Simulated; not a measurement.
# Li2ReSiS4, LDA with spin-orbit coupling: a self-consistent calculation at fixed positions

Program: an electronic-structure code (development build), plane waves with its own PAW datasets. The cell is a known structure type with other elements put in, then strained and with its atoms displaced. It was generated, and needn't be a real material.

## Input

Lengths are in Å, energies in eV and positions fractional. Keys for the starting density, mixing and convergence are left out.

```yaml
crystal:
  lattice:
    - [-3.100567, 3.134145, 3.773264]
    - [3.088697, -3.107117, 3.740761]
    - [3.162384, 3.168934, -3.750679]
  atoms:
    - { symbol: Li, position: [0.748188, 0.21924, 0.493867] }
    - { symbol: Li, position: [0.220321, 0.715666, 0.502078] }
    - { symbol: Re, position: [0.480161, 0.498106, 0.980179] }
    - { symbol: Si, position: [0.992549, 0.981138, 0.008385] }
    - { symbol: S, position: [0.332786, 0.326421, 0.382594] }
    - { symbol: S, position: [0.627266, 0.050072, 0.981529] }
    - { symbol: S, position: [0.981377, 0.964121, 0.630494] }
    - { symbol: S, position: [0.071766, 0.684043, 0.018516] }
kpoints:
  mp_grid: { grid: [4, 4, 4], shift: [0.5, 0.5, 0.5] }
magnetization:
  noncollinear: true
  spin_orbit: true
scf:
  occupations: { method: fermi_dirac }
hamiltonian:
  pseudopotentials: { kind: paw_fr }
  xc: lda
basis:
  ecutwfc: 420
```

## Result

- Free energy: -15123.4165 eV per cell, -1890.4271 eV per atom (its zero depends on the PAW datasets)
- Energy extrapolated to zero smearing: -15123.3246 eV per cell
- Valence electrons: 49
- k-points at the start of the run: 32
- Spin: spinor wavefunctions, with every site's spin moment under 0.01 μB

Electrons near each atom are the smooth valence density's integral over a sphere (radii in Å: Li 1.40, Re 1.40, Si 1.40, S 1.32). The spheres may overlap, only waves up to 11 Å⁻¹ are summed, and the values aren't ionic charges.

| Atom | Electrons |
|---|---|
| Li 1 | 2.86 |
| Li 2 | 3.07 |
| Re 3 | 12.99 |
| Si 4 | 4.65 |
| S 5 | 5.44 |
| S 6 | 5.34 |
| S 7 | 5.38 |
| S 8 | 5.61 |

Long-wave Fourier components of the smooth valence density, as its integral over the cell times exp(-iG·r), in electrons:

| h k l | d, Å | Re | Im |
|---|---|---|---|
| 1 0 0 | 4.846 | -5.67 | -3.40 |
| 1 0 -1 | 4.813 | -6.70 | 0.05 |
| 0 1 -1 | 4.811 | -5.33 | 1.39 |
| 0 1 0 | 4.797 | -4.61 | -0.11 |
| 0 0 1 | 4.482 | 11.0 | 1.47 |
| 1 -1 0 | 4.395 | 9.99 | 0.18 |
| 1 1 -1 | 3.757 | 4.11 | -0.62 |
| 1 -1 1 | 3.151 | 4.37 | 1.37 |
| 1 -1 -1 | 3.125 | 5.07 | -0.97 |
| 1 1 0 | 2.883 | 12.2 | 9.85 |
| 1 1 -2 | 2.875 | 12.1 | 8.87 |
| 2 0 -1 | 2.866 | 11.9 | -6.87 |
| 0 2 -1 | 2.845 | 11.2 | -7.26 |
| 1 0 1 | 2.658 | -8.24 | 1.84 |

A later search on this cell and these settings reached a lower state, so the state above isn't the ground state.
